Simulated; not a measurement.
# WAl2Ge2, PBEsol +U: a self-consistent calculation at fixed positions

Program: an electronic-structure code (development build), plane waves with its own PAW datasets. The cell is a known structure type with other elements put in, then strained and with its atoms displaced. It was generated, and needn't be a real material.

## Input

Lengths are in Å, energies in eV and positions fractional. Keys for the starting density, mixing and convergence are left out.

```yaml
crystal:
  lattice:
    - [4.051654, -0.049671, 0.026679]
    - [-2.068844, 3.53113, -0.038195]
    - [0.041932, -0.04511, 6.273784]
  atoms:
    - { symbol: W, position: [0.9952, 0.022354, 0.025717] }
    - { symbol: Al, position: [0.271758, 0.681371, 0.638398] }
    - { symbol: Al, position: [0.644857, 0.332453, 0.383633] }
    - { symbol: Ge, position: [0.293572, 0.671855, 0.286027] }
    - { symbol: Ge, position: [0.647922, 0.369161, 0.690673] }
kpoints:
  mp_grid: { grid: [5, 5, 3], shift: [0.5, 0.5, 0.0] }
magnetization:
  spin_polarized: true
  magnetic_field: 103.49
scf:
  occupations: { method: fermi_dirac, width: 0.0998 }
hamiltonian:
  pseudopotentials: { kind: paw }
  xc: pbesol
  hubbard:
    projectors: all-electron-ortho-atomic
    sites: [{ species: W, l: d, u_eff: 2.09 }]
basis:
  ecutwfc: 420
```

## Result

- Free energy: -19803.5948 eV per cell, -3960.7190 eV per atom (its zero depends on the PAW datasets)
- Energy extrapolated to zero smearing: -19803.5608 eV per cell
- Valence electrons: 48
- k-points at the start of the run: 38
- Spin: collinear
- Total spin moment of the cell: about 3.0 μB

Electrons near each atom are the smooth valence density's integral over a sphere (radii in Å: W 1.40, Al 1.40, Ge 1.40). The spheres may overlap, only waves up to 11 Å⁻¹ are summed, and the values aren't ionic charges. The spin moments are the program's own, from other spheres that don't overlap.

| Atom | Electrons | Spin moment, μB |
|---|---|---|
| W 1 | 12.00 | 2.32 |
| Al 2 | 2.67 | -0.01 |
| Al 3 | 3.00 | -0.01 |
| Ge 4 | 13.49 | -0.04 |
| Ge 5 | 13.68 | -0.01 |

Eigenvalues of the Hubbard occupation matrices (spin up; spin down):

- W 1 5d: 0.60 0.64 0.90 0.90 0.92; 0.14 0.15 0.16 0.21 0.24

Long-wave Fourier components of the smooth valence density, as its integral over the cell times exp(-iG·r), in electrons:

| h k l | d, Å | Re | Im |
|---|---|---|---|
| 0 0 1 | 6.273 | 1.35 | -2.27 |
| 1 -1 0 | 3.545 | -2.20 | -2.02 |
| 0 1 0 | 3.505 | -4.53 | 0.39 |
| 1 0 0 | 3.471 | -1.29 | -1.59 |
| 0 0 2 | 3.136 | -8.91 | -4.94 |
| 1 -1 1 | 3.111 | 25.6 | 7.37 |
| 0 1 -1 | 3.078 | -3.12 | 2.64 |
| 1 -1 -1 | 3.062 | -5.32 | -0.39 |
| 1 0 1 | 3.042 | -5.48 | -4.46 |
| 0 1 1 | 3.042 | 25.4 | -3.25 |
| 1 0 -1 | 3.031 | 26.1 | 3.40 |
| 1 -1 2 | 2.371 | 3.55 | -1.65 |
| 0 1 -2 | 2.354 | 20.1 | -3.30 |
| 1 0 2 | 2.332 | 18.4 | 3.14 |

This state isn't known to be the ground state.
